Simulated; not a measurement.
# Cl2B2N2H10, r2SCAN: a self-consistent calculation at fixed positions

Program: an electronic-structure code (development build), plane waves with its own PAW datasets. The cell is a slab in vacuum. It was generated, and needn't be a real material.

## Input

Lengths are in Å, energies in eV and positions fractional. Keys for the starting density, mixing and convergence are left out.

```yaml
crystal:
  lattice:
    - [4.606294, 0.0, 0.0]
    - [-0.256985, 8.477214, 0.0]
    - [0.0, 0.0, 13.589971]
  atoms:
    - { symbol: Cl, position: [0.359312, 0.129954, 0.282043] }
    - { symbol: Cl, position: [0.669784, 0.658142, 0.182261] }
    - { symbol: B, position: [0.14692, 0.968704, 0.007483] }
    - { symbol: B, position: [0.858118, 0.467996, 0.108892] }
    - { symbol: "N", position: [0.899352, 0.042866, 0.105464] }
    - { symbol: "N", position: [0.11254, 0.558634, 0.027161] }
    - { symbol: H, position: [0.351054, 0.90485, 0.046343] }
    - { symbol: H, position: [0.718795, 0.4009, 0.060235] }
    - { symbol: H, position: [0.061357, 0.90334, 0.286846] }
    - { symbol: H, position: [0.004657, 0.383626, 0.171296] }
    - { symbol: H, position: [0.785809, 0.929896, 0.135118] }
    - { symbol: H, position: [0.24879, 0.435104, 0.3249] }
    - { symbol: H, position: [0.757065, 0.109503, 0.060204] }
    - { symbol: H, position: [0.300142, 0.615186, 0.056165] }
    - { symbol: H, position: [0.991953, 0.111925, 0.140205] }
    - { symbol: H, position: [0.029359, 0.60773, 0.302789] }
kpoints:
  mp_grid: { grid: [4, 2, 1], shift: [0.0, 0.0, 0.0] }
magnetization:
  spin_polarized: false
scf:
  occupations: { method: gaussian, width: 0.2971 }
  lower_state_search: "off"
hamiltonian:
  pseudopotentials: { kind: paw }
  xc: r2scan
basis:
  ecutwfc: 500
```

## Result

- Free energy: -3396.2947 eV per cell, -212.2684 eV per atom (its zero depends on the PAW datasets)
- Energy extrapolated to zero smearing: -3396.0921 eV per cell
- Valence electrons: 40
- k-points at the start of the run: 6
- Spin: not polarised

Electrons near each atom are the smooth valence density's integral over a sphere (radii in Å: Cl 1.28, B 1.15, N 1.02, H 0.66). The spheres may overlap, only waves up to 11 Å⁻¹ are summed, and the values aren't ionic charges.

| Atom | Electrons |
|---|---|
| Cl 1 | 5.98 |
| Cl 2 | 6.14 |
| B 3 | 2.39 |
| B 4 | 3.12 |
| N 5 | 5.47 |
| N 6 | 4.69 |
| H 7 | 0.77 |
| H 8 | 0.91 |
| H 9 | 0.37 |
| H 10 | 0.70 |
| H 11 | 0.71 |
| H 12 | 0.40 |
| H 13 | 0.85 |
| H 14 | 0.90 |
| H 15 | 1.31 |
| H 16 | 0.40 |

Long-wave Fourier components of the smooth valence density, as its integral over the cell times exp(-iG·r), in electrons:

| h k l | d, Å | Re | Im |
|---|---|---|---|
| 0 0 1 | 13.590 | 19.4 | -24.9 |
| 0 1 0 | 8.477 | 0.73 | 0.99 |
| 0 1 1 | 7.193 | -2.27 | 2.03 |
| 0 1 -1 | 7.193 | -1.00 | 4.72 |
| 0 0 2 | 6.795 | -1.40 | -13.8 |
| 0 1 2 | 5.302 | 0.88 | 3.81 |
| 0 1 -2 | 5.302 | -5.33 | 0.45 |
| 1 0 0 | 4.604 | 5.69 | -0.11 |
| 0 0 3 | 4.530 | 2.11 | -4.34 |
| 1 0 1 | 4.361 | 9.04 | 2.11 |
| 1 0 -1 | 4.361 | 5.64 | 3.07 |
| 0 2 0 | 4.239 | 10.4 | -11.7 |
| 1 -1 0 | 4.098 | 1.80 | -1.77 |
| 0 2 1 | 4.046 | -0.18 | -6.81 |

This state isn't known to be the ground state.
